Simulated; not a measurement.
# MoO6PdSr2, PBE +U: a self-consistent calculation at fixed positions

Program: an electronic-structure code (development build), plane waves with its own PAW datasets. The cell is disordered. It was generated, and needn't be a real material.

## Input

Lengths are in Å, energies in eV and positions fractional. Keys for the starting density, mixing and convergence are left out.

```yaml
crystal:
  lattice:
    - [5.14969, -0.536616, 0.537925]
    - [0.128284, 4.705356, 0.43827]
    - [-0.644282, 0.593939, 5.787593]
  atoms:
    - { symbol: Mo, position: [0.638234, 0.124106, 0.224676] }
    - { symbol: O, position: [0.883243, 0.837826, 0.516629] }
    - { symbol: O, position: [0.734081, 0.28623, 0.841777] }
    - { symbol: O, position: [0.392077, 0.337485, 0.828693] }
    - { symbol: O, position: [0.775637, 0.667899, 0.280872] }
    - { symbol: O, position: [0.470065, 0.586692, 0.05575] }
    - { symbol: O, position: [0.593705, 0.242101, 0.581334] }
    - { symbol: Pd, position: [0.484115, 0.775565, 0.636453] }
    - { symbol: Sr, position: [0.15625, 0.363671, 0.404386] }
    - { symbol: Sr, position: [0.069422, 0.90802, 0.944013] }
kpoints:
  mp_grid: { grid: [4, 4, 3], shift: [0.0, 0.0, 0.5] }
magnetization:
  spin_polarized: true
  magnetic_field: -242.96
scf:
  occupations: { method: fermi_dirac }
hamiltonian:
  pseudopotentials: { kind: paw }
  xc: pbe
  hubbard:
    projectors: all-electron-ortho-atomic
    sites: [{ species: Mo, l: d, u_eff: 3.45 }]
basis:
  ecutwfc: 420
```

## Result

- Free energy: -22406.3378 eV per cell, -2240.6338 eV per atom (its zero depends on the PAW datasets)
- Energy extrapolated to zero smearing: -22406.2546 eV per cell
- Valence electrons: 88
- k-points at the start of the run: 26
- Spin: collinear
- Total spin moment of the cell: about -1.0 μB

Electrons near each atom are the smooth valence density's integral over a sphere (radii in Å: Mo 1.40, O 0.95, Pd 1.40, Sr 1.40). The spheres may overlap, only waves up to 11 Å⁻¹ are summed, and the values aren't ionic charges. The spin moments are the program's own, from other spheres that don't overlap.

| Atom | Electrons | Spin moment, μB |
|---|---|---|
| Mo 1 | 12.33 | -2.05 |
| O 2 | 5.49 | 0.12 |
| O 3 | 5.48 | 0.46 |
| O 4 | 5.45 | 0.63 |
| O 5 | 5.48 | 0.07 |
| O 6 | 5.45 | 0.15 |
| O 7 | 5.51 | 0.33 |
| Pd 8 | 17.25 | 0.13 |
| Sr 9 | 8.12 | -0.02 |
| Sr 10 | 8.11 | 0.00 |

Eigenvalues of the Hubbard occupation matrices (spin up; spin down):

- Mo 1 4d: 0.09 0.12 0.15 0.18 0.26; 0.36 0.80 0.89 0.91 0.97

Long-wave Fourier components of the smooth valence density, as its integral over the cell times exp(-iG·r), in electrons:

| h k l | d, Å | Re | Im |
|---|---|---|---|
| 0 0 1 | 5.747 | -8.25 | 4.30 |
| 1 0 0 | 5.194 | -21.6 | 10.8 |
| 0 1 0 | 4.632 | 3.02 | 2.84 |
| 0 1 1 | 3.994 | -6.32 | -5.99 |
| 1 0 -1 | 3.863 | -4.37 | 6.18 |
| 1 0 1 | 3.845 | 11.0 | -11.2 |
| 1 -1 0 | 3.573 | 1.12 | 5.93 |
| 1 1 0 | 3.352 | 5.54 | 6.56 |
| 0 1 -1 | 3.314 | 3.29 | -5.95 |
| 1 -1 -1 | 3.260 | 3.69 | -9.69 |
| 1 1 1 | 3.080 | 23.7 | 12.0 |
| 0 0 2 | 2.874 | -1.75 | -4.60 |
| 1 -1 1 | 2.850 | 0.87 | -7.70 |
| 1 1 -1 | 2.740 | 4.86 | -7.14 |

This state isn't known to be the ground state.
